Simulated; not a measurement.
# O4Fe2Ti2, r2SCAN +U: a self-consistent calculation at fixed positions

Program: an electronic-structure code (development build), plane waves with its own PAW datasets. The cell is a known structure type with other elements put in, at an estimated volume. It was generated, and needn't be a real material.

## Input

Lengths are in Å, energies in eV and positions fractional. Keys for the starting density, mixing and convergence are left out.

```yaml
crystal:
  lattice:
    - [3.045811, 0.0, 0.0]
    - [-1.5229055, 2.6377533, 0.0]
    - [0.0, 0.0, 11.48978401]
  atoms:
    - { symbol: O, position: [0.3333, 0.6667, 0.0892] }
    - { symbol: O, position: [0.6666, 0.3333, 0.5892] }
    - { symbol: O, position: [0.3333, 0.6667, 0.4108] }
    - { symbol: O, position: [0.6667, 0.3334, 0.9108] }
    - { symbol: Fe, position: [0.3333, 0.6667, 0.25] }
    - { symbol: Fe, position: [0.6666, 0.3333, 0.75] }
    - { symbol: Ti, position: [0.0, 0.0, 0.0] }
    - { symbol: Ti, position: [0.0, 0.0, 0.5] }
kpoints:
  mp_grid: { grid: [7, 7, 2], shift: [0.0, 0.0, 0.0] }
magnetization:
  spin_polarized: true
scf:
  occupations: { method: gaussian, width: 0.0689 }
hamiltonian:
  pseudopotentials: { kind: paw }
  xc: r2scan
  hubbard:
    projectors: atomic
    sites:
      - { species: Fe, l: d, u_eff: 6.41 }
      - { species: Ti, l: d, u_eff: 2.61 }
basis:
  ecutwfc: 500
```

## Result

- Free energy: -16252.4838 eV per cell, -2031.5605 eV per atom (its zero depends on the PAW datasets)
- Energy extrapolated to zero smearing: -16252.4821 eV per cell
- Valence electrons: 80
- k-points at the start of the run: 50
- Spin: collinear
- Total spin moment of the cell: about 8.1 μB

Electrons near each atom are the smooth valence density's integral over a sphere (radii in Å: O 0.95, Fe 1.40, Ti 1.40). The spheres may overlap, only waves up to 11 Å⁻¹ are summed, and the values aren't ionic charges. The spin moments are the program's own, from other spheres that don't overlap.

| Atom | Electrons | Spin moment, μB |
|---|---|---|
| O 1 | 5.88 | -0.01 |
| O 2 | 5.88 | -0.01 |
| O 3 | 5.88 | -0.01 |
| O 4 | 5.88 | -0.01 |
| Fe 5 | 15.89 | 2.71 |
| Fe 6 | 15.89 | 2.71 |
| Ti 7 | 11.58 | 0.73 |
| Ti 8 | 11.58 | 0.73 |

Long-wave Fourier components of the smooth valence density, as its integral over the cell times exp(-iG·r), in electrons:

| h k l | d, Å | Re | Im |
|---|---|---|---|
| 0 0 2 | 5.745 | 1.14 | 0.00 |
| 0 0 4 | 2.872 | 25.5 | 0.00 |
| 0 1 0 | 2.638 | -5.59 | 0.00 |
| 1 0 0 | 2.638 | -5.57 | 0.00 |
| 1 -1 0 | 2.638 | -5.57 | -0.01 |
| 0 1 1 | 2.571 | 25.3 | 0.00 |
| 0 1 -1 | 2.571 | -25.3 | 0.00 |
| 1 0 1 | 2.571 | -25.3 | -0.01 |
| 1 0 -1 | 2.571 | 25.3 | 0.01 |
| 1 -1 1 | 2.571 | 25.3 | 0.01 |
| 1 -1 -1 | 2.571 | -25.3 | -0.01 |
| 0 1 2 | 2.397 | 18.5 | 0.00 |
| 0 1 -2 | 2.397 | 18.5 | 0.00 |
| 1 0 2 | 2.397 | 18.5 | 0.00 |

This state isn't known to be the ground state.
